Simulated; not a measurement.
# Sr2Tl2I2, PBE: a self-consistent calculation at fixed positions

Program: an electronic-structure code (development build), plane waves with its own PAW datasets. The cell is a known structure type with other elements put in, then strained and with its atoms displaced. It was generated, and needn't be a real material.

## Input

Lengths are in Å, energies in eV and positions fractional. Keys for the starting density, mixing and convergence are left out.

```yaml
crystal:
  lattice:
    - [4.613876, -0.00546, -0.00844]
    - [-0.00546, 4.624608, -0.004363]
    - [-0.016316, -0.008434, 8.918285]
  atoms:
    - { symbol: Sr, position: [0.020853, 0.514117, 0.246914] }
    - { symbol: Sr, position: [0.526596, 0.991763, 0.833632] }
    - { symbol: Tl, position: [0.060496, 0.071645, 0.03573] }
    - { symbol: Tl, position: [0.517594, 0.469274, 0.036497] }
    - { symbol: I, position: [0.97029, 0.416265, 0.68692] }
    - { symbol: I, position: [0.428535, 0.89783, 0.291484] }
kpoints:
  mp_grid: { grid: [4, 4, 2], shift: [0.5, 0.0, 0.0] }
magnetization:
  spin_polarized: false
scf:
  occupations: { method: gaussian, width: 0.0365 }
  lower_state_search: "off"
hamiltonian:
  pseudopotentials: { kind: paw }
  xc: pbe
basis:
  ecutwfc: 420
```

## Result

- Free energy: -45001.9746 eV per cell, -7500.3291 eV per atom (its zero depends on the PAW datasets)
- Energy extrapolated to zero smearing: -45001.9731 eV per cell
- Valence electrons: 80
- k-points at the start of the run: 16
- Spin: not polarised

Electrons near each atom are the smooth valence density's integral over a sphere (radii in Å: Sr 1.40, Tl 1.40, I 1.40). The spheres may overlap, only waves up to 11 Å⁻¹ are summed, and the values aren't ionic charges.

| Atom | Electrons |
|---|---|
| Sr 1 | 8.37 |
| Sr 2 | 8.20 |
| Tl 3 | 11.60 |
| Tl 4 | 11.59 |
| I 5 | 15.13 |
| I 6 | 15.27 |

Long-wave Fourier components of the smooth valence density, as its integral over the cell times exp(-iG·r), in electrons:

| h k l | d, Å | Re | Im |
|---|---|---|---|
| 0 0 1 | 8.918 | 17.9 | -7.28 |
| 0 1 0 | 4.625 | -1.75 | -3.83 |
| 1 0 0 | 4.614 | 0.63 | -5.60 |
| 0 0 2 | 4.459 | -13.2 | -5.74 |
| 0 1 -1 | 4.109 | -8.28 | 3.18 |
| 1 0 -1 | 4.104 | 4.34 | -12.3 |
| 0 1 1 | 4.102 | 16.1 | -12.8 |
| 1 0 1 | 4.092 | -15.1 | 9.80 |
| 1 -1 0 | 3.270 | -16.3 | 5.28 |
| 1 1 0 | 3.262 | -10.6 | -19.8 |
| 0 1 -2 | 3.213 | 10.6 | -22.3 |
| 1 0 -2 | 3.212 | -4.25 | 17.8 |
| 0 1 2 | 3.207 | -8.34 | 9.30 |
| 1 0 2 | 3.200 | 0.26 | -15.5 |

This state isn't known to be the ground state.
